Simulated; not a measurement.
# TmN, B3LYP: a self-consistent calculation at fixed positions

Program: an electronic-structure code (development build), plane waves with its own PAW datasets. The cell is a known structure type with other elements put in, at an estimated volume. It was generated, and needn't be a real material.

## Input

Lengths are in Å, energies in eV and positions fractional. Keys for the starting density, mixing and convergence are left out.

```yaml
crystal:
  lattice:
    - [0.0, 2.410349, 2.410349]
    - [2.410349, 0.0, 2.410349]
    - [2.410349, 2.410349, 0.0]
  atoms:
    - { symbol: Tm, position: [0.0, 0.0, 0.0], spin: 2.0 }
    - { symbol: "N", position: [0.5, 0.5, 0.5], spin: 0.0 }
kpoints:
  mp_grid: { grid: [6, 6, 6], shift: [0, 0, 0] }
magnetization:
  spin_polarized: true
scf:
  occupations: { method: fermi_dirac, width: 0.015 }
hamiltonian:
  pseudopotentials: { kind: paw }
  xc: b3lyp
basis:
  ecutwfc: 420
```

## Result

- Free energy: -13312.1795 eV per cell, -6656.0897 eV per atom (its zero depends on the PAW datasets)
- Energy extrapolated to zero smearing: -13312.1795 eV per cell
- Valence electrons: 28
- k-points at the start of the run: 16
- Spin: collinear
- Total spin moment of the cell: about 2.0 μB

Electrons near each atom are the smooth valence density's integral over a sphere (radii in Å: Tm 1.40, N 1.02). The spheres may overlap, only waves up to 11 Å⁻¹ are summed, and the values aren't ionic charges. The spin moments are the program's own, from other spheres that don't overlap.

| Atom | Electrons | Spin moment, μB |
|---|---|---|
| Tm 1 | 20.83 | 1.98 |
| N 2 | 4.92 | 0.00 |

Long-wave Fourier components of the smooth valence density, as its integral over the cell times exp(-iG·r), in electrons:

| h k l | d, Å | Re | Im |
|---|---|---|---|
| 0 0 1 | 2.783 | 11.6 | 0.00 |
| 0 1 0 | 2.783 | 11.6 | 0.00 |
| 1 0 0 | 2.783 | 11.6 | 0.00 |
| 1 1 1 | 2.783 | 11.6 | 0.00 |
| 0 1 1 | 2.410 | 16.4 | 0.00 |
| 1 0 1 | 2.410 | 16.3 | 0.00 |
| 1 1 0 | 2.410 | 16.3 | 0.00 |
| 0 1 -1 | 1.704 | 11.0 | 0.00 |
| 1 0 -1 | 1.704 | 11.0 | 0.00 |
| 1 1 2 | 1.704 | 11.0 | 0.00 |
| 1 2 1 | 1.704 | 11.0 | 0.00 |
| 1 -1 0 | 1.704 | 11.0 | 0.00 |
| 2 1 1 | 1.704 | 11.0 | 0.00 |
| 0 1 2 | 1.454 | 6.78 | 0.00 |

This state isn't known to be the ground state. A hybrid can settle in a wrong state on a partly filled d or f shell, so these values are doubtful.
